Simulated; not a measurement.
# S2Bi4Te4, a composed functional: a self-consistent calculation at fixed positions

Program: an electronic-structure code (development build), plane waves with its own PAW datasets. The cell is strained, with displaced atoms. It was generated, and needn't be a real material.

## Input

Lengths are in Å, energies in eV and positions fractional. Keys for the starting density, mixing and convergence are left out.

```yaml
crystal:
  lattice:
    - [0.960317, -6.498784, 3.550508]
    - [0.8808, -2.139349, -3.710494]
    - [10.214807, -0.061238, 0.074051]
  atoms:
    - { symbol: S, position: [0.998751, 0.01114, 0.992087] }
    - { symbol: S, position: [0.509465, 0.475026, 0.004303] }
    - { symbol: Bi, position: [0.278489, 0.889979, 0.183309] }
    - { symbol: Bi, position: [0.802612, 0.476103, 0.172118] }
    - { symbol: Bi, position: [0.210551, 0.592187, 0.822074] }
    - { symbol: Bi, position: [0.657706, 0.128273, 0.853759] }
    - { symbol: Te, position: [0.098575, 0.377246, 0.35797] }
    - { symbol: Te, position: [0.593978, 0.796313, 0.372794] }
    - { symbol: Te, position: [0.39224, 0.117429, 0.6647] }
    - { symbol: Te, position: [0.85556, 0.71717, 0.623455] }
kpoints:
  mp_grid: { grid: [3, 4, 2], shift: [0.5, 0.5, 0.5] }
magnetization:
  spin_polarized: false
scf:
  occupations: { method: fermi_dirac }
  lower_state_search: "off"
hamiltonian:
  pseudopotentials: { kind: paw }
  xc: { exchange: { pbe: 0.77, rpw86: 0.23 }, correlation: pbe }
basis:
  ecutwfc: 420
```

## Result

- Free energy: -79444.1324 eV per cell, -7944.4132 eV per atom (its zero depends on the PAW datasets)
- Energy extrapolated to zero smearing: -79444.1223 eV per cell
- Valence electrons: 136
- k-points at the start of the run: 12
- Spin: not polarised

Electrons near each atom are the smooth valence density's integral over a sphere (radii in Å: S 1.32, Bi 1.40, Te 1.40). The spheres may overlap, only waves up to 11 Å⁻¹ are summed, and the values aren't ionic charges.

| Atom | Electrons |
|---|---|
| S 1 | 5.17 |
| S 2 | 5.30 |
| Bi 3 | 12.69 |
| Bi 4 | 12.64 |
| Bi 5 | 12.69 |
| Bi 6 | 12.71 |
| Te 7 | 14.05 |
| Te 8 | 14.01 |
| Te 9 | 14.12 |
| Te 10 | 13.95 |

Long-wave Fourier components of the smooth valence density, as its integral over the cell times exp(-iG·r), in electrons:

| h k l | d, Å | Re | Im |
|---|---|---|---|
| 0 0 1 | 9.927 | -0.62 | -0.29 |
| 1 0 0 | 7.395 | -4.58 | 0.15 |
| 1 0 1 | 6.340 | -0.58 | -9.46 |
| 1 0 -1 | 5.591 | -2.14 | 5.55 |
| 0 0 2 | 4.963 | -24.2 | 3.47 |
| 1 0 2 | 4.395 | 5.27 | 6.72 |
| 0 1 0 | 4.285 | -2.48 | 9.14 |
| 0 1 1 | 4.245 | 5.25 | 2.06 |
| 1 0 -2 | 3.893 | -0.91 | 13.8 |
| 1 1 1 | 3.810 | -5.46 | 4.06 |
| 1 1 0 | 3.743 | -25.2 | -2.39 |
| 2 0 0 | 3.697 | -14.0 | -3.58 |
| 0 1 -1 | 3.683 | -6.03 | -16.5 |
| 1 -1 0 | 3.673 | -14.3 | -4.74 |

This state isn't known to be the ground state.
